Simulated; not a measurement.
# Se2Ni2, PBE0: a self-consistent calculation at fixed positions

Program: an electronic-structure code (development build), plane waves with its own PAW datasets. The cell is strained, with displaced atoms. It was generated, and needn't be a real material.

## Input

Lengths are in Å, energies in eV and positions fractional. Keys for the starting density, mixing and convergence are left out.

```yaml
crystal:
  lattice:
    - [2.038271, 3.577807, -0.054151]
    - [-2.077074, 3.60021, -0.023503]
    - [-0.050902, -0.074464, 6.808165]
  atoms:
    - { symbol: Se, position: [0.32279, 0.329104, 0.23953] }
    - { symbol: Se, position: [0.654058, 0.691886, 0.759778] }
    - { symbol: Ni, position: [0.996813, 0.992351, 0.013148], spin: 2.0 }
    - { symbol: Ni, position: [0.021411, 0.014748, 0.478325], spin: -2.0 }
kpoints:
  mp_grid: { grid: [5, 5, 3], shift: [0, 0, 0] }
magnetization:
  spin_polarized: true
scf:
  occupations: { method: fermi_dirac }
hamiltonian:
  pseudopotentials: { kind: paw }
  xc: pbe0
basis:
  ecutwfc: 420
```

## Result

- Free energy: -22616.6972 eV per cell, -5654.1743 eV per atom (its zero depends on the PAW datasets)
- Energy extrapolated to zero smearing: -22616.6972 eV per cell
- Valence electrons: 68
- k-points at the start of the run: 38
- Spin: collinear
- Total spin moment of the cell: about 0.0 μB

Electrons near each atom are the smooth valence density's integral over a sphere (radii in Å: Se 1.40, Ni 1.38). The spheres may overlap, only waves up to 11 Å⁻¹ are summed, and the values aren't ionic charges. The spin moments are the program's own, from other spheres that don't overlap.

| Atom | Electrons | Spin moment, μB |
|---|---|---|
| Se 1 | 14.87 | -0.01 |
| Se 2 | 14.81 | 0.01 |
| Ni 3 | 16.67 | 1.62 |
| Ni 4 | 16.62 | -1.62 |

Long-wave Fourier components of the smooth valence density, as its integral over the cell times exp(-iG·r), in electrons:

| h k l | d, Å | Re | Im |
|---|---|---|---|
| 0 0 1 | 6.806 | 1.99 | -3.60 |
| 1 1 0 | 3.588 | 14.6 | -2.36 |
| 0 1 0 | 3.587 | 18.7 | 0.02 |
| 1 0 0 | 3.553 | 16.5 | -2.55 |
| 0 0 2 | 3.403 | 4.24 | 1.40 |
| 1 1 -1 | 3.203 | -18.6 | 6.92 |
| 1 0 -1 | 3.181 | 19.1 | 6.45 |
| 0 1 1 | 3.176 | -20.9 | 0.26 |
| 0 1 -1 | 3.170 | 20.0 | 3.59 |
| 1 1 1 | 3.146 | 17.6 | 1.22 |
| 1 0 1 | 3.119 | -19.8 | -2.38 |
| 1 1 -2 | 2.497 | 31.3 | -3.04 |
| 1 0 -2 | 2.487 | 34.6 | -1.81 |
| 0 1 2 | 2.472 | 29.5 | 0.44 |

This state isn't known to be the ground state.
